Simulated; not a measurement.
# N2Tm2I2, a composed functional: a self-consistent calculation at fixed positions

Program: an electronic-structure code (development build), plane waves with its own PAW datasets. The cell is a known structure type with other elements put in, then strained and with its atoms displaced. It was generated, and needn't be a real material.

## Input

Lengths are in Å, energies in eV and positions fractional. Keys for the starting density, mixing and convergence are left out.

```yaml
crystal:
  lattice:
    - [4.136427, 0.012259, -0.000228]
    - [0.010934, 3.711428, 0.01629]
    - [-0.000518, 0.0415, 9.518542]
  atoms:
    - { symbol: "N", position: [0.002112, 0.015248, 0.97577] }
    - { symbol: "N", position: [0.493858, 0.487353, 0.032772] }
    - { symbol: Tm, position: [0.998194, 0.51134, 0.082251], spin: 2.0 }
    - { symbol: Tm, position: [0.501325, 0.008393, 0.924151], spin: -2.0 }
    - { symbol: I, position: [0.00138, 0.997403, 0.313346] }
    - { symbol: I, position: [0.491563, 0.502724, 0.690968] }
kpoints:
  mp_grid: { grid: [4, 5, 2], shift: [0.5, 0.0, 0.5] }
magnetization:
  spin_polarized: true
scf:
  occupations: { method: fermi_dirac, width: 0.1182 }
hamiltonian:
  pseudopotentials: { kind: paw }
  xc: { exchange: rpw86, correlation: pbe }
basis:
  ecutwfc: 420
```

## Result

- Free energy: -41871.6588 eV per cell, -6978.6098 eV per atom (its zero depends on the PAW datasets)
- Energy extrapolated to zero smearing: -41871.4589 eV per cell
- Valence electrons: 90
- k-points at the start of the run: 20
- Spin: collinear
- Total spin moment of the cell: about 0.0 μB

Electrons near each atom are the smooth valence density's integral over a sphere (radii in Å: N 1.02, Tm 1.40, I 1.40). The spheres may overlap, only waves up to 11 Å⁻¹ are summed, and the values aren't ionic charges. The spin moments are the program's own, from other spheres that don't overlap.

| Atom | Electrons | Spin moment, μB |
|---|---|---|
| N 1 | 5.00 | 0.02 |
| N 2 | 5.00 | -0.02 |
| Tm 3 | 21.50 | 1.71 |
| Tm 4 | 21.48 | -1.71 |
| I 5 | 15.10 | -0.01 |
| I 6 | 15.10 | 0.01 |

Long-wave Fourier components of the smooth valence density, as its integral over the cell times exp(-iG·r), in electrons:

| h k l | d, Å | Re | Im |
|---|---|---|---|
| 0 0 1 | 9.518 | 35.9 | -0.87 |
| 0 0 2 | 4.759 | 9.76 | -0.76 |
| 1 0 0 | 4.136 | 0.02 | -0.64 |
| 1 0 -1 | 3.794 | -1.11 | 37.9 |
| 1 0 1 | 3.793 | -0.10 | -37.2 |
| 0 1 1 | 3.468 | 1.07 | -4.17 |
| 0 1 -1 | 3.447 | -0.90 | 3.02 |
| 0 0 3 | 3.173 | 28.2 | -1.45 |
| 1 0 -2 | 3.122 | -0.26 | 10.4 |
| 1 0 2 | 3.122 | -0.86 | -9.46 |
| 0 1 2 | 2.939 | 3.15 | 41.3 |
| 0 1 -2 | 2.914 | -0.05 | -42.5 |
| 1 1 0 | 2.771 | -4.41 | 2.25 |
| 1 -1 0 | 2.754 | -4.42 | -1.33 |

This state isn't known to be the ground state. An open f shell has many self-consistent states, and a run often ends in a higher one.
